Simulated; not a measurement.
# Si4Hf4Pt4, PBE: a self-consistent calculation at fixed positions

Program: an electronic-structure code (development build), plane waves with its own PAW datasets. The cell is strained, with displaced atoms. It was generated, and needn't be a real material.

## Input

Lengths are in Å, energies in eV and positions fractional. Keys for the starting density, mixing and convergence are left out.

```yaml
crystal:
  lattice:
    - [6.939207, -0.081545, -0.015762]
    - [-0.048349, 3.866172, 0.058939]
    - [-0.018066, 0.113931, 7.438749]
  atoms:
    - { symbol: Si, position: [0.764275, 0.273153, 0.627724] }
    - { symbol: Si, position: [0.740156, 0.749002, 0.130037] }
    - { symbol: Si, position: [0.254699, 0.263118, 0.878187] }
    - { symbol: Si, position: [0.240047, 0.75988, 0.375424] }
    - { symbol: Hf, position: [0.023584, 0.256925, 0.17603] }
    - { symbol: Hf, position: [0.472998, 0.788214, 0.683163] }
    - { symbol: Hf, position: [0.524908, 0.238645, 0.338332] }
    - { symbol: Hf, position: [0.986312, 0.741481, 0.81991] }
    - { symbol: Pt, position: [0.141733, 0.245524, 0.556447] }
    - { symbol: Pt, position: [0.351681, 0.742169, 0.072748] }
    - { symbol: Pt, position: [0.6444, 0.245626, 0.937527] }
    - { symbol: Pt, position: [0.847133, 0.736564, 0.444098] }
kpoints:
  mp_grid: { grid: [3, 5, 3], shift: [0.0, 0.0, 0.5] }
magnetization:
  spin_polarized: false
scf:
  occupations: { method: fermi_dirac }
  lower_state_search: "off"
hamiltonian:
  pseudopotentials: { kind: paw }
  xc: pbe
basis:
  ecutwfc: 420
```

## Result

- Free energy: -115533.1046 eV per cell, -9627.7587 eV per atom (its zero depends on the PAW datasets)
- Energy extrapolated to zero smearing: -115533.0647 eV per cell
- Valence electrons: 192
- k-points at the start of the run: 23
- Spin: not polarised

Electrons near each atom are the smooth valence density's integral over a sphere (radii in Å: Si 1.40, Hf 1.40, Pt 1.40). The spheres may overlap, only waves up to 11 Å⁻¹ are summed, and the values aren't ionic charges.

| Atom | Electrons |
|---|---|
| Si 1 | 3.97 |
| Si 2 | 3.78 |
| Si 3 | 3.82 |
| Si 4 | 3.91 |
| Hf 5 | 23.97 |
| Hf 6 | 23.97 |
| Hf 7 | 23.98 |
| Hf 8 | 23.99 |
| Pt 9 | 17.23 |
| Pt 10 | 17.20 |
| Pt 11 | 17.17 |
| Pt 12 | 17.26 |

Long-wave Fourier components of the smooth valence density, as the integral over the cell of the density times exp(-iG·r), in electrons:

| h k l | d, Å | Re | Im |
|---|---|---|---|
| 0 0 1 | 7.436 | -2.37 | 0.80 |
| 1 0 0 | 6.938 | 0.30 | -1.35 |
| 1 0 -1 | 5.083 | 5.84 | -1.40 |
| 1 0 1 | 5.062 | 6.14 | -1.61 |
| 0 1 0 | 3.864 | 2.91 | -0.57 |
| 0 0 2 | 3.718 | -9.70 | 1.20 |
| 0 1 1 | 3.472 | -46.9 | 4.98 |
| 2 0 0 | 3.469 | 53.3 | -2.50 |
| 1 -1 0 | 3.411 | -9.39 | -1.20 |
| 0 1 -1 | 3.387 | 40.6 | -1.73 |
| 1 1 0 | 3.342 | -6.18 | -0.95 |
| 1 0 -2 | 3.283 | 27.8 | 5.71 |
| 1 0 2 | 3.272 | -29.9 | -0.83 |
| 2 0 -1 | 3.149 | 1.13 | -3.25 |

This state isn't known to be the ground state.
